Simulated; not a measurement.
# O8Lu2V2, PBE +U: a self-consistent calculation at fixed positions

Program: an electronic-structure code (development build), plane waves with its own PAW datasets. The cell is strained, with displaced atoms. It was generated, and needn't be a real material.

## Input

Lengths are in Å, energies in eV and positions fractional. Keys for the starting density, mixing and convergence are left out.

```yaml
crystal:
  lattice:
    - [-3.44904668, 3.44143323, 3.05316072]
    - [3.43744409, -3.45123808, 3.05112482]
    - [3.44530936, 3.44750076, -3.06426443]
  atoms:
    - { symbol: O, position: [0.54581936, 0.35494605, 0.20276011] }
    - { symbol: O, position: [0.12202526, 0.43812102, 0.3256984] }
    - { symbol: O, position: [0.16730236, 0.35292305, 0.83904673] }
    - { symbol: O, position: [0.0815125, 0.76691503, 0.66210088] }
    - { symbol: O, position: [0.2158796, 0.89279397, 0.30969451] }
    - { symbol: O, position: [0.60299269, 0.42920767, 0.76510047] }
    - { symbol: O, position: [0.5894377, 0.89749962, 0.67716628] }
    - { symbol: O, position: [0.66669738, 0.84152513, 0.19161075] }
    - { symbol: Lu, position: [0.99087294, 0.98797156, 0.98905959] }
    - { symbol: Lu, position: [0.74161017, 0.23378615, 0.48048042] }
    - { symbol: V, position: [0.50501364, 0.49250892, 0.01968854], spin: 2.0 }
    - { symbol: V, position: [0.21597254, 0.72747042, 0.47765512], spin: 2.0 }
kpoints:
  mp_grid: { grid: [4, 4, 4], shift: [0.5, 0.5, 0.5] }
magnetization:
  spin_polarized: true
scf:
  occupations: { method: fermi_dirac, width: 0.1067 }
hamiltonian:
  pseudopotentials: { kind: paw }
  xc: pbe
  hubbard: { projectors: atomic, sites: [{ species: V, l: d, u_eff: 2.7 }] }
basis:
  ecutwfc: 420
```

## Result

- Free energy: -39830.8069 eV per cell, -3319.2339 eV per atom (its zero depends on the PAW datasets)
- Energy extrapolated to zero smearing: -39830.8069 eV per cell
- Valence electrons: 124
- k-points at the start of the run: 32
- Spin: collinear, with every site's spin moment under 0.01 μB

Electrons near each atom are the smooth valence density's integral over a sphere (radii in Å: O 0.95, Lu 1.40, V 1.40). The spheres may overlap, only waves up to 11 Å⁻¹ are summed, and the values aren't ionic charges.

| Atom | Electrons |
|---|---|
| O 1 | 6.04 |
| O 2 | 6.29 |
| O 3 | 5.87 |
| O 4 | 6.04 |
| O 5 | 5.98 |
| O 6 | 5.75 |
| O 7 | 5.77 |
| O 8 | 5.89 |
| Lu 9 | 22.87 |
| Lu 10 | 22.99 |
| V 11 | 16.73 |
| V 12 | 18.20 |

Long-wave Fourier components of the smooth valence density, as its integral over the cell times exp(-iG·r), in electrons:

| h k l | d, Å | Re | Im |
|---|---|---|---|
| 1 -1 0 | 4.872 | 0.39 | -0.78 |
| 0 0 1 | 4.866 | -2.75 | -4.34 |
| 0 1 -1 | 4.576 | 7.33 | 4.38 |
| 1 0 -1 | 4.575 | 6.18 | -8.53 |
| 1 0 0 | 4.561 | 6.95 | 8.08 |
| 0 1 0 | 4.558 | 6.64 | -5.58 |
| 1 -1 1 | 3.445 | 60.1 | 5.15 |
| 1 -1 -1 | 3.441 | 60.6 | -3.49 |
| 1 1 -1 | 3.052 | -0.40 | -0.40 |
| 0 1 -2 | 2.754 | 1.22 | -5.63 |
| 1 0 -2 | 2.753 | 5.72 | -2.63 |
| 1 -2 1 | 2.752 | 3.07 | 2.69 |
| 2 -1 -1 | 2.752 | 5.60 | 3.23 |
| 2 -1 0 | 2.750 | -0.12 | -0.48 |

This state isn't known to be the ground state.
